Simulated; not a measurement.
# Eu3BiOGd3NIn, a composed functional: a self-consistent calculation at fixed positions

Program: an electronic-structure code (development build), plane waves with its own PAW datasets. The cell is a stack of two films. It was generated, and needn't be a real material.

## Input

Lengths are in Å, energies in eV and positions fractional. Keys for the starting density, mixing and convergence are left out.

```yaml
crystal:
  lattice:
    - [4.960678, 0.013915, -0.013984]
    - [-0.013915, -4.992254, 0.006301]
    - [-0.029568, -0.013323, 10.481004]
  atoms:
    - { symbol: Eu, position: [0.763404, 0.748338, 0.117241], spin: 7.0 }
    - { symbol: Eu, position: [0.258071, 0.245373, 0.157565], spin: 7.0 }
    - { symbol: Eu, position: [0.750666, 0.235059, 0.410258], spin: 7.0 }
    - { symbol: Bi, position: [0.268352, 0.801202, 0.371129] }
    - { symbol: O, position: [0.766061, 0.249699, 0.131508] }
    - { symbol: Gd, position: [0.818343, 0.590033, 0.64589], spin: 7.0 }
    - { symbol: Gd, position: [0.286065, 0.621392, 0.866374], spin: 7.0 }
    - { symbol: Gd, position: [0.271805, 0.147637, 0.630358], spin: 7.0 }
    - { symbol: "N", position: [0.288951, 0.623682, 0.663181] }
    - { symbol: In, position: [0.764111, 0.132254, 0.849676] }
kpoints:
  mp_grid: { grid: [4, 4, 2], shift: [0.5, 0.5, 0.5] }
magnetization:
  spin_polarized: true
scf:
  occupations: { method: fermi_dirac }
hamiltonian:
  pseudopotentials: { kind: paw }
  xc: { exchange: rpw86, correlation: vwn5 }
basis:
  ecutwfc: 420
```

## Result

- Free energy: -74382.2437 eV per cell, -7438.2244 eV per atom (its zero depends on the PAW datasets)
- Energy extrapolated to zero smearing: -74382.0746 eV per cell
- Valence electrons: 144
- k-points at the start of the run: 16
- Spin: collinear
- Total spin moment of the cell: about 43.5 μB

Electrons near each atom are the smooth valence density's integral over a sphere (radii in Å: Eu 1.40, Bi 1.40, O 0.95, Gd 1.40, N 1.02, In 1.40). The spheres may overlap, only waves up to 11 Å⁻¹ are summed, and the values aren't ionic charges. The spin moments are the program's own, from other spheres that don't overlap.

| Atom | Electrons | Spin moment, μB |
|---|---|---|
| Eu 1 | 14.86 | 6.63 |
| Eu 2 | 14.89 | 6.60 |
| Eu 3 | 14.94 | 6.93 |
| Bi 4 | 13.05 | -0.07 |
| O 5 | 5.64 | -0.06 |
| Gd 6 | 15.89 | 6.82 |
| Gd 7 | 15.92 | 6.65 |
| Gd 8 | 15.85 | 6.85 |
| N 9 | 4.92 | -0.04 |
| In 10 | 11.56 | -0.06 |

Long-wave Fourier components of the smooth valence density, as its integral over the cell times exp(-iG·r), in electrons:

| h k l | d, Å | Re | Im |
|---|---|---|---|
| 0 0 1 | 10.481 | -4.55 | 5.53 |
| 0 0 2 | 5.240 | -11.1 | -15.4 |
| 0 1 0 | 4.992 | -4.65 | -6.31 |
| 1 0 0 | 4.961 | 0.38 | -1.71 |
| 0 1 1 | 4.511 | -9.52 | -5.43 |
| 0 1 -1 | 4.503 | 3.75 | 16.8 |
| 1 0 -1 | 4.494 | -7.56 | 2.72 |
| 1 0 1 | 4.474 | 4.51 | 4.77 |
| 0 1 2 | 3.619 | -3.35 | 5.51 |
| 1 0 -2 | 3.613 | -4.06 | 15.0 |
| 0 1 -2 | 3.610 | 8.87 | -6.41 |
| 1 0 2 | 3.592 | 3.37 | 2.46 |
| 1 -1 0 | 3.529 | -7.13 | -2.27 |
| 1 1 0 | 3.509 | 2.35 | -0.75 |

This state isn't known to be the ground state.
